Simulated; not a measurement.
# Sb4Ru8, PBEsol: a self-consistent calculation at fixed positions

Program: an electronic-structure code (development build), plane waves with its own PAW datasets. The cell is a known structure type with other elements put in, then strained and with its atoms displaced. It was generated, and needn't be a real material.

## Input

Lengths are in Å, energies in eV and positions fractional. Keys for the starting density, mixing and convergence are left out.

```yaml
crystal:
  lattice:
    - [5.625168, -0.007749, -0.04275]
    - [-0.005648, 4.112657, -0.00998]
    - [-0.059244, -0.018974, 7.88988]
  atoms:
    - { symbol: Sb, position: [0.277905, 0.251068, 0.099743] }
    - { symbol: Sb, position: [0.189827, 0.736905, 0.607787] }
    - { symbol: Sb, position: [0.782938, 0.261027, 0.391186] }
    - { symbol: Sb, position: [0.718679, 0.793006, 0.902567] }
    - { symbol: Ru, position: [0.971042, 0.220393, 0.703961] }
    - { symbol: Ru, position: [0.528506, 0.764907, 0.22796] }
    - { symbol: Ru, position: [0.42967, 0.264956, 0.784006] }
    - { symbol: Ru, position: [0.071986, 0.769032, 0.29708] }
    - { symbol: Ru, position: [0.871864, 0.238717, 0.065651] }
    - { symbol: Ru, position: [0.663818, 0.770772, 0.564394] }
    - { symbol: Ru, position: [0.331257, 0.226032, 0.454058] }
    - { symbol: Ru, position: [0.165807, 0.751836, 0.936042] }
kpoints:
  mp_grid: { grid: [3, 5, 3], shift: [0.5, 0.5, 0.5] }
magnetization:
  spin_polarized: false
scf:
  occupations: { method: fermi_dirac, width: 0.0264 }
  lower_state_search: "off"
hamiltonian:
  pseudopotentials: { kind: paw }
  xc: pbesol
basis:
  ecutwfc: 420
```

## Result

- Free energy: -72160.8739 eV per cell, -6013.4062 eV per atom (its zero depends on the PAW datasets)
- Energy extrapolated to zero smearing: -72160.8589 eV per cell
- Valence electrons: 188
- k-points at the start of the run: 23
- Spin: not polarised

Electrons near each atom are the smooth valence density's integral over a sphere (radii in Å: Sb 1.40, Ru 1.40). The spheres may overlap, only waves up to 11 Å⁻¹ are summed, and the values aren't ionic charges.

| Atom | Electrons |
|---|---|
| Sb 1 | 13.81 |
| Sb 2 | 13.82 |
| Sb 3 | 13.58 |
| Sb 4 | 13.56 |
| Ru 5 | 15.44 |
| Ru 6 | 15.25 |
| Ru 7 | 15.30 |
| Ru 8 | 15.36 |
| Ru 9 | 15.64 |
| Ru 10 | 15.41 |
| Ru 11 | 15.52 |
| Ru 12 | 15.58 |

Long-wave Fourier components of the smooth valence density, as its integral over the cell times exp(-iG·r), in electrons:

| h k l | d, Å | Re | Im |
|---|---|---|---|
| 0 0 1 | 7.889 | -2.95 | 1.08 |
| 1 0 0 | 5.625 | 5.20 | -8.56 |
| 1 0 -1 | 4.613 | 5.08 | -2.73 |
| 1 0 1 | 4.548 | 7.56 | 0.10 |
| 0 1 0 | 4.113 | 9.33 | -0.22 |
| 0 0 2 | 3.945 | 4.04 | -0.59 |
| 0 1 -1 | 3.654 | -2.19 | -0.71 |
| 0 1 1 | 3.640 | 2.58 | -0.74 |
| 1 -1 0 | 3.324 | 2.69 | 5.79 |
| 1 1 0 | 3.315 | -0.33 | 0.82 |
| 1 0 -2 | 3.253 | 8.56 | 5.70 |
| 1 0 2 | 3.207 | -3.19 | -1.47 |
| 1 1 -1 | 3.071 | 7.90 | 3.89 |
| 1 -1 -1 | 3.069 | 1.52 | -2.17 |

This state isn't known to be the ground state.
